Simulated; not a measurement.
# W2Se4, PBEsol +U with spin-orbit coupling: a self-consistent calculation at fixed positions

Program: an electronic-structure code (development build), plane waves with its own PAW datasets. The cell is strained, with displaced atoms. It was generated, and needn't be a real material.

## Input

Lengths are in Å, energies in eV and positions fractional. Keys for the starting density, mixing and convergence are left out.

```yaml
crystal:
  lattice:
    - [1.6092, 2.838158, -0.028376]
    - [-1.657941, 2.866298, -0.007889]
    - [-0.080768, -0.082541, 12.973965]
  atoms:
    - { symbol: W, position: [0.325429, 0.342762, 0.247866], spin: 1, spin_axis: [-0.00623, -0.00636, 0.99996] }
    - { symbol: W, position: [0.657787, 0.710182, 0.755053], spin: 1, spin_axis: [-0.00623, -0.00636, 0.99996] }
    - { symbol: Se, position: [0.31436, 0.343606, 0.626468] }
    - { symbol: Se, position: [0.654986, 0.681107, 0.124323] }
    - { symbol: Se, position: [0.363597, 0.337482, 0.890334] }
    - { symbol: Se, position: [0.679613, 0.658224, 0.372348] }
kpoints:
  mp_grid: { grid: [6, 6, 2], shift: [0.5, 0.5, 0.0] }
magnetization:
  noncollinear: true
  spin_orbit: true
scf:
  occupations: { method: fermi_dirac }
hamiltonian:
  pseudopotentials: { kind: paw_fr }
  xc: pbesol
  hubbard:
    projectors: all-electron-ortho-atomic
    sites: [{ species: W, l: d, u_eff: 3.41 }]
basis:
  ecutwfc: 420
```

## Result

- Free energy: -42253.6919 eV per cell, -7042.2820 eV per atom (its zero depends on the PAW datasets)
- Energy extrapolated to zero smearing: -42253.6915 eV per cell
- Valence electrons: 92
- k-points at the start of the run: 72
- Spin: spinor wavefunctions, with every site's spin moment under 0.01 μB

Electrons near each atom are the smooth valence density's integral over a sphere (radii in Å: W 1.40, Se 1.40). The spheres may overlap, only waves up to 11 Å⁻¹ are summed, and the values aren't ionic charges.

| Atom | Electrons |
|---|---|
| W 1 | 12.74 |
| W 2 | 12.55 |
| Se 3 | 15.25 |
| Se 4 | 15.33 |
| Se 5 | 15.15 |
| Se 6 | 15.31 |

Eigenvalues of the Hubbard occupation matrices (spin and orbital together):

- W 1 5d: 0.45 0.45 0.47 0.47 0.48 0.48 0.56 0.56 0.60 0.60
- W 2 5d: 0.43 0.43 0.46 0.46 0.47 0.47 0.57 0.57 0.58 0.58

Long-wave Fourier components of the smooth valence density, as its integral over the cell times exp(-iG·r), in electrons:

| h k l | d, Å | Re | Im |
|---|---|---|---|
| 0 0 1 | 12.972 | 1.95 | -1.15 |
| 0 0 2 | 6.486 | -21.8 | 0.17 |
| 0 0 3 | 4.324 | 2.46 | 2.40 |
| 0 0 4 | 3.243 | -28.9 | 3.17 |
| 0 1 0 | 2.856 | -27.1 | 1.56 |
| 1 1 0 | 2.852 | -28.0 | 1.78 |
| 1 0 0 | 2.814 | -28.1 | 0.21 |
| 1 1 -1 | 2.793 | 15.6 | 0.86 |
| 0 1 1 | 2.792 | 13.1 | 1.65 |
| 0 1 -1 | 2.787 | -11.9 | -1.65 |
| 1 1 1 | 2.778 | -12.9 | 1.71 |
| 1 0 -1 | 2.760 | -16.5 | 0.81 |
| 1 0 1 | 2.740 | 9.37 | -0.21 |
| 1 1 -2 | 2.623 | 7.41 | -1.20 |

This state isn't known to be the ground state.
